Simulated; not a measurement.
# C8Er4Mo4, PBE: a self-consistent calculation at fixed positions

Program: an electronic-structure code (development build), plane waves with its own PAW datasets. The cell is a known structure type with other elements put in, then strained and with its atoms displaced. It was generated, and needn't be a real material.

## Input

Lengths are in Å, energies in eV and positions fractional. Keys for the starting density, mixing and convergence are left out.

```yaml
crystal:
  lattice:
    - [5.715093, -0.156811, -0.026884]
    - [-0.090574, 3.146583, -0.191776]
    - [-0.052478, -0.648107, 10.853876]
  atoms:
    - { symbol: C, position: [0.136755, 0.227771, 0.736904] }
    - { symbol: C, position: [0.344149, 0.763589, 0.266569] }
    - { symbol: C, position: [0.667017, 0.284728, 0.746404] }
    - { symbol: C, position: [0.87981, 0.723262, 0.245342] }
    - { symbol: C, position: [0.740206, 0.305135, 0.01441] }
    - { symbol: C, position: [0.780564, 0.761056, 0.511445] }
    - { symbol: C, position: [0.24169, 0.235283, 0.505098] }
    - { symbol: C, position: [0.24279, 0.742109, 0.006205] }
    - { symbol: Er, position: [0.115487, 0.157576, 0.146855] }
    - { symbol: Er, position: [0.422833, 0.759771, 0.652255] }
    - { symbol: Er, position: [0.569267, 0.248945, 0.344741] }
    - { symbol: Er, position: [0.931658, 0.716037, 0.835196] }
    - { symbol: Mo, position: [0.427865, 0.268442, 0.879407] }
    - { symbol: Mo, position: [0.064375, 0.781164, 0.401844] }
    - { symbol: Mo, position: [0.893449, 0.250709, 0.600276] }
    - { symbol: Mo, position: [0.586345, 0.750446, 0.090395] }
kpoints:
  mp_grid: { grid: [3, 6, 2], shift: [0.0, 0.0, 0.0] }
magnetization:
  spin_polarized: false
scf:
  occupations: { method: fermi_dirac }
  lower_state_search: "off"
hamiltonian:
  pseudopotentials: { kind: paw }
  xc: pbe
basis:
  ecutwfc: 420
```

## Result

- Free energy: -70171.7874 eV per cell, -4385.7367 eV per atom (its zero depends on the PAW datasets)
- Energy extrapolated to zero smearing: -70170.9650 eV per cell
- Valence electrons: 176
- k-points at the start of the run: 20
- Spin: not polarised

Electrons near each atom are the smooth valence density's integral over a sphere (radii in Å: C 1.06, Er 1.40, Mo 1.40). The spheres may overlap, only waves up to 11 Å⁻¹ are summed, and the values aren't ionic charges.

| Atom | Electrons |
|---|---|
| C 1 | 3.93 |
| C 2 | 3.89 |
| C 3 | 4.09 |
| C 4 | 3.81 |
| C 5 | 3.99 |
| C 6 | 4.23 |
| C 7 | 3.85 |
| C 8 | 3.82 |
| Er 9 | 20.58 |
| Er 10 | 20.48 |
| Er 11 | 20.46 |
| Er 12 | 20.55 |
| Mo 13 | 12.95 |
| Mo 14 | 13.36 |
| Mo 15 | 13.66 |
| Mo 16 | 13.23 |

Long-wave Fourier components of the smooth valence density, as its integral over the cell times exp(-iG·r), in electrons:

| h k l | d, Å | Re | Im |
|---|---|---|---|
| 0 0 1 | 10.794 | -1.90 | 3.15 |
| 1 0 0 | 5.708 | -1.28 | -2.31 |
| 0 0 2 | 5.397 | -15.0 | -2.71 |
| 1 0 -1 | 5.077 | 8.55 | -4.50 |
| 1 0 1 | 5.015 | 0.74 | -1.66 |
| 1 0 -2 | 3.951 | 13.0 | 1.69 |
| 1 0 2 | 3.893 | -11.1 | 2.39 |
| 0 0 3 | 3.598 | -0.07 | -6.92 |
| 0 1 0 | 3.126 | 5.74 | 2.22 |
| 0 1 -1 | 3.104 | 17.8 | 11.1 |
| 1 0 -3 | 3.064 | -39.9 | 7.50 |
| 1 0 3 | 3.024 | -41.4 | -0.03 |
| 0 1 1 | 2.910 | -18.8 | -8.70 |
| 0 1 -2 | 2.859 | -2.89 | 10.3 |

This state isn't known to be the ground state.
